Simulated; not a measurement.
# Cd4Cu4F15, r2SCAN: a self-consistent calculation at fixed positions

Program: an electronic-structure code (development build), plane waves with its own PAW datasets. The cell is a crystal's, with a point defect. It was generated, and needn't be a real material.

## Input

Lengths are in Å, energies in eV and positions fractional. Keys for the starting density, mixing and convergence are left out.

```yaml
crystal:
  lattice:
    - [-2.677604, 2.507223, 5.120159]
    - [5.217773, -0.089712, -0.024638]
    - [2.49818, 7.678409, -5.293714]
  atoms:
    - { symbol: Cd, position: [0.35086, 0.245772, 0.875172] }
    - { symbol: Cd, position: [0.865401, 0.227148, 0.385938] }
    - { symbol: Cd, position: [0.157197, 0.737735, 0.643511] }
    - { symbol: Cd, position: [0.648975, 0.787627, 0.115812] }
    - { symbol: Cu, position: [0.256578, 0.022811, 0.253941] }
    - { symbol: Cu, position: [0.73492, 0.993986, 0.72924] }
    - { symbol: Cu, position: [0.000514, 0.542479, 0.987539] }
    - { symbol: Cu, position: [0.494497, 0.484819, 0.53592] }
    - { symbol: F, position: [0.995771, 0.256861, 0.784006] }
    - { symbol: F, position: [0.536427, 0.320787, 0.274165] }
    - { symbol: F, position: [0.278768, 0.47102, 0.022776] }
    - { symbol: F, position: [0.773018, 0.416239, 0.522406] }
    - { symbol: F, position: [0.364525, 0.94184, 0.114695] }
    - { symbol: F, position: [0.830275, 0.9429, 0.600872] }
    - { symbol: F, position: [0.135022, 0.819905, 0.85016] }
    - { symbol: F, position: [0.247492, 0.598011, 0.475094] }
    - { symbol: F, position: [0.700989, 0.549889, 0.975043] }
    - { symbol: F, position: [0.465995, 0.706452, 0.761671] }
    - { symbol: F, position: [0.952884, 0.68824, 0.217279] }
    - { symbol: F, position: [0.403718, 0.16307, 0.65297] }
    - { symbol: F, position: [0.910087, 0.203345, 0.162609] }
    - { symbol: F, position: [0.140812, 0.052895, 0.392985] }
    - { symbol: F, position: [0.653964, 0.066219, 0.91219] }
kpoints:
  mp_grid: { grid: [3, 4, 2], shift: [0.0, 0.0, 0.5] }
magnetization:
  spin_polarized: false
scf:
  occupations: { method: fermi_dirac }
  lower_state_search: "off"
hamiltonian:
  pseudopotentials: { kind: paw }
  xc: r2scan
basis:
  ecutwfc: 500
```

## Result

- Free energy: -71742.4611 eV per cell, -3119.2374 eV per atom (its zero depends on the PAW datasets)
- Energy extrapolated to zero smearing: -71742.2397 eV per cell
- Valence electrons: 261
- k-points at the start of the run: 12
- Spin: not polarised

Electrons near each atom are the smooth valence density's integral over a sphere (radii in Å: Cd 1.40, Cu 1.40, F 0.96). The spheres may overlap, only waves up to 11 Å⁻¹ are summed, and the values aren't ionic charges.

| Atom | Electrons |
|---|---|
| Cd 1 | 18.66 |
| Cd 2 | 18.57 |
| Cd 3 | 18.74 |
| Cd 4 | 18.74 |
| Cu 5 | 19.69 |
| Cu 6 | 20.81 |
| Cu 7 | 19.23 |
| Cu 8 | 19.37 |
| F 9 | 6.85 |
| F 10 | 6.77 |
| F 11 | 6.76 |
| F 12 | 6.75 |
| F 13 | 6.75 |
| F 14 | 6.89 |
| F 15 | 6.85 |
| F 16 | 6.76 |
| F 17 | 6.77 |
| F 18 | 6.87 |
| F 19 | 6.75 |
| F 20 | 6.86 |
| F 21 | 6.74 |
| F 22 | 6.79 |
| F 23 | 6.75 |

Long-wave Fourier components of the smooth valence density, as its integral over the cell times exp(-iG·r), in electrons:

| h k l | d, Å | Re | Im |
|---|---|---|---|
| 0 0 1 | 9.248 | 5.31 | 12.7 |
| 1 0 0 | 5.605 | -0.22 | -4.30 |
| 1 0 -1 | 5.149 | -2.76 | 8.96 |
| 1 -1 -1 | 4.672 | 12.7 | 1.00 |
| 0 1 0 | 4.633 | 7.12 | -4.08 |
| 0 0 2 | 4.624 | -0.42 | -10.6 |
| 1 -1 0 | 4.584 | -5.82 | -2.10 |
| 1 0 1 | 4.502 | 2.68 | -9.10 |
| 0 1 1 | 4.445 | -10.0 | 8.04 |
| 0 1 -1 | 3.894 | 6.94 | 15.9 |
| 1 0 -2 | 3.864 | -12.2 | -7.20 |
| 1 -1 -2 | 3.851 | -9.77 | 5.73 |
| 1 -1 1 | 3.708 | -22.1 | -4.24 |
| 0 1 2 | 3.580 | -15.6 | 2.03 |

This state isn't known to be the ground state.
